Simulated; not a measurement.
# Cl8Tl2PdHg2, PBE: a self-consistent calculation at fixed positions

Program: an electronic-structure code (development build), plane waves with its own PAW datasets. The cell matches entry 1530144 of the Crystallography Open Database, at 1.011 times its volume per atom.

## Input

Lengths are in Å, energies in eV and positions fractional. Keys for the starting density, mixing and convergence are left out.

```yaml
crystal:
  lattice:
    - [5.699499, 3.376142, 0.0]
    - [5.699499, -3.376142, 0.0]
    - [3.238036, 0.0, -9.236038]
  atoms:
    - { symbol: Cl, position: [0.9177, 0.9177, 0.695] }
    - { symbol: Cl, position: [0.0823, 0.0823, 0.305] }
    - { symbol: Tl, position: [0.3982, 0.3982, 0.8356] }
    - { symbol: Tl, position: [0.6018, 0.6018, 0.1644] }
    - { symbol: Pd, position: [0.0, 0.0, 0.0] }
    - { symbol: Cl, position: [0.3494, 0.3494, 0.494] }
    - { symbol: Cl, position: [0.6506, 0.6506, 0.506] }
    - { symbol: Hg, position: [0.134, 0.134, 0.5993] }
    - { symbol: Hg, position: [0.866, 0.866, 0.4007] }
    - { symbol: Cl, position: [0.8965, 0.3759, 0.8711] }
    - { symbol: Cl, position: [0.6241, 0.1035, 0.1289] }
    - { symbol: Cl, position: [0.1035, 0.6241, 0.1289] }
    - { symbol: Cl, position: [0.3759, 0.8965, 0.8711] }
kpoints:
  mp_grid: { grid: [3, 3, 2], shift: [0.0, 0.0, 0.5] }
magnetization:
  spin_polarized: false
scf:
  occupations: { method: fermi_dirac }
  lower_state_search: "off"
hamiltonian:
  pseudopotentials: { kind: paw }
  xc: pbe
basis:
  ecutwfc: 420
```

## Result

- Free energy: -66133.5673 eV per cell, -5087.1975 eV per atom (its zero depends on the PAW datasets)
- Energy extrapolated to zero smearing: -66133.5671 eV per cell
- Valence electrons: 140
- k-points at the start of the run: 6
- Spin: not polarised

Electrons near each atom are the smooth valence density's integral over a sphere (radii in Å: Cl 1.28, Tl 1.40, Pd 1.40, Hg 1.40). The spheres may overlap, only waves up to 11 Å⁻¹ are summed, and the values aren't ionic charges.

| Atom | Electrons |
|---|---|
| Cl 1 | 6.20 |
| Cl 2 | 6.20 |
| Tl 3 | 11.10 |
| Tl 4 | 11.10 |
| Pd 5 | 17.42 |
| Cl 6 | 6.20 |
| Cl 7 | 6.20 |
| Hg 8 | 18.55 |
| Hg 9 | 18.55 |
| Cl 10 | 6.22 |
| Cl 11 | 6.22 |
| Cl 12 | 6.22 |
| Cl 13 | 6.22 |

Long-wave Fourier components of the smooth valence density, as its integral over the cell times exp(-iG·r), in electrons:

| h k l | d, Å | Re | Im |
|---|---|---|---|
| 0 0 1 | 9.236 | -0.66 | 0.00 |
| 0 1 0 | 5.719 | 26.0 | 0.00 |
| 1 0 0 | 5.719 | 26.0 | 0.00 |
| 1 1 1 | 5.507 | 31.4 | 0.00 |
| 1 1 0 | 5.378 | 16.6 | 0.00 |
| 0 1 1 | 5.297 | 13.1 | 0.00 |
| 1 0 1 | 5.297 | 13.1 | 0.00 |
| 0 0 2 | 4.618 | 17.1 | 0.00 |
| 0 1 -1 | 4.519 | -25.9 | 0.00 |
| 1 0 -1 | 4.519 | -25.9 | 0.00 |
| 1 1 2 | 4.271 | -16.4 | 0.00 |
| 1 1 -1 | 4.096 | 9.61 | 0.00 |
| 0 1 2 | 3.948 | 7.44 | 0.00 |
| 1 0 2 | 3.948 | 7.44 | 0.00 |

This state isn't known to be the ground state.
